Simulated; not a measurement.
# YSi2Pt2, r2SCAN: a self-consistent calculation at fixed positions

Program: an electronic-structure code (development build), plane waves with its own PAW datasets. The cell is strained, with displaced atoms. It was generated, and needn't be a real material.

## Input

Lengths are in Å, energies in eV and positions fractional. Keys for the starting density, mixing and convergence are left out.

```yaml
crystal:
  lattice:
    - [-0.0437, 4.011911, -0.008816]
    - [4.015009, -0.0437, 0.109693]
    - [1.85629, 1.994503, -4.803772]
  atoms:
    - { symbol: "Y", position: [0.023974, 0.987494, 0.999127] }
    - { symbol: Si, position: [0.379933, 0.361849, 0.247231] }
    - { symbol: Si, position: [0.615014, 0.632126, 0.760757] }
    - { symbol: Pt, position: [0.739041, 0.249764, 0.509285] }
    - { symbol: Pt, position: [0.243151, 0.737341, 0.50772] }
kpoints:
  mp_grid: { grid: [5, 5, 4], shift: [0.0, 0.5, 0.0] }
magnetization:
  spin_polarized: false
scf:
  occupations: { method: fermi_dirac, width: 0.0151 }
  lower_state_search: "off"
hamiltonian:
  pseudopotentials: { kind: paw }
  xc: r2scan
basis:
  ecutwfc: 500
```

## Result

- Free energy: -30216.2743 eV per cell, -6043.2549 eV per atom (its zero depends on the PAW datasets)
- Energy extrapolated to zero smearing: -30216.2733 eV per cell
- Valence electrons: 55
- k-points at the start of the run: 51
- Spin: not polarised

Electrons near each atom are the smooth valence density's integral over a sphere (radii in Å: Y 1.40, Si 1.40, Pt 1.40). The spheres may overlap, only waves up to 11 Å⁻¹ are summed, and the values aren't ionic charges.

| Atom | Electrons |
|---|---|
| Y 1 | 8.95 |
| Si 2 | 4.17 |
| Si 3 | 4.27 |
| Pt 4 | 17.54 |
| Pt 5 | 17.54 |

Long-wave Fourier components of the smooth valence density, as the integral over the cell of the density times exp(-iG·r), in electrons:

| h k l | d, Å | Re | Im |
|---|---|---|---|
| 0 0 1 | 4.849 | -21.1 | 1.61 |
| 0 1 0 | 3.778 | 3.17 | 0.44 |
| 1 0 1 | 3.711 | 4.16 | -0.94 |
| 1 0 0 | 3.702 | 3.48 | -1.06 |
| 0 1 1 | 3.637 | 4.82 | 0.55 |
| 1 -1 0 | 2.867 | -14.2 | -1.46 |
| 1 1 1 | 2.806 | -13.9 | -1.19 |
| 0 1 -1 | 2.586 | 5.87 | 0.42 |
| 1 0 2 | 2.521 | 4.82 | -0.60 |
| 1 -1 1 | 2.514 | 21.9 | -1.59 |
| 1 0 -1 | 2.513 | 5.10 | -0.58 |
| 1 1 0 | 2.466 | 21.5 | 1.41 |
| 0 1 2 | 2.453 | 3.67 | 0.39 |
| 1 -1 -1 | 2.425 | 21.0 | 0.29 |

This state isn't known to be the ground state.
